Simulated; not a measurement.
# Ba2Ga2H2Sn2, PBE: a self-consistent calculation at fixed positions

Program: an electronic-structure code (development build), plane waves with its own PAW datasets. The cell is strained, with displaced atoms. It was generated, and needn't be a real material.

## Input

Lengths are in Å, energies in eV and positions fractional. Keys for the starting density, mixing and convergence are left out.

```yaml
crystal:
  lattice:
    - [6.916741, 3.988571, 0.003175]
    - [-2.308061, 3.992868, -0.000111]
    - [0.001909, 0.000954, 5.356258]
  atoms:
    - { symbol: Ba, position: [0.007564, 0.050555, 0.939819] }
    - { symbol: Ba, position: [0.474582, 0.480123, 0.022074] }
    - { symbol: Ga, position: [0.325806, 0.004992, 0.610061] }
    - { symbol: Ga, position: [0.810792, 0.519457, 0.518762] }
    - { symbol: H, position: [0.324579, 0.988811, 0.868574] }
    - { symbol: H, position: [0.838242, 0.473739, 0.882252] }
    - { symbol: Sn, position: [0.163151, 0.470063, 0.462098] }
    - { symbol: Sn, position: [0.661031, 0.003859, 0.418868] }
kpoints:
  mp_grid: { grid: [3, 4, 4], shift: [0.5, 0.0, 0.0] }
magnetization:
  spin_polarized: false
scf:
  occupations: { method: fermi_dirac }
  lower_state_search: "off"
hamiltonian:
  pseudopotentials: { kind: paw }
  xc: pbe
basis:
  ecutwfc: 420
```

## Result

- Free energy: -31547.9664 eV per cell, -3943.4958 eV per atom (its zero depends on the PAW datasets)
- Energy extrapolated to zero smearing: -31547.9622 eV per cell
- Valence electrons: 76
- k-points at the start of the run: 26
- Spin: not polarised

Electrons near each atom are the smooth valence density's integral over a sphere (radii in Å: Ba 1.40, Ga 1.40, H 0.66, Sn 1.40). The spheres may overlap, only waves up to 11 Å⁻¹ are summed, and the values aren't ionic charges.

| Atom | Electrons |
|---|---|
| Ba 1 | 7.41 |
| Ba 2 | 7.36 |
| Ga 3 | 12.38 |
| Ga 4 | 11.98 |
| H 5 | 0.80 |
| H 6 | 0.62 |
| Sn 7 | 12.33 |
| Sn 8 | 12.36 |

Long-wave Fourier components of the smooth valence density, as its integral over the cell times exp(-iG·r), in electrons:

| h k l | d, Å | Re | Im |
|---|---|---|---|
| 1 0 0 | 7.984 | -1.00 | -1.37 |
| 0 0 1 | 5.356 | -27.0 | 3.06 |
| 0 1 0 | 4.612 | -0.02 | -4.04 |
| 1 0 1 | 4.450 | 6.39 | -0.86 |
| 1 0 -1 | 4.446 | -8.03 | -4.45 |
| 1 -1 0 | 3.995 | -7.18 | -1.24 |
| 2 0 0 | 3.992 | -13.5 | 0.10 |
| 1 1 0 | 3.992 | -12.9 | -3.88 |
| 0 1 -1 | 3.495 | 2.35 | -5.88 |
| 0 1 1 | 3.495 | 2.39 | 3.98 |
| 1 -1 1 | 3.203 | 31.6 | 2.08 |
| 2 0 1 | 3.202 | 12.7 | 2.47 |
| 1 -1 -1 | 3.202 | 6.68 | 1.23 |
| 1 1 1 | 3.201 | 37.0 | 1.14 |

This state isn't known to be the ground state.
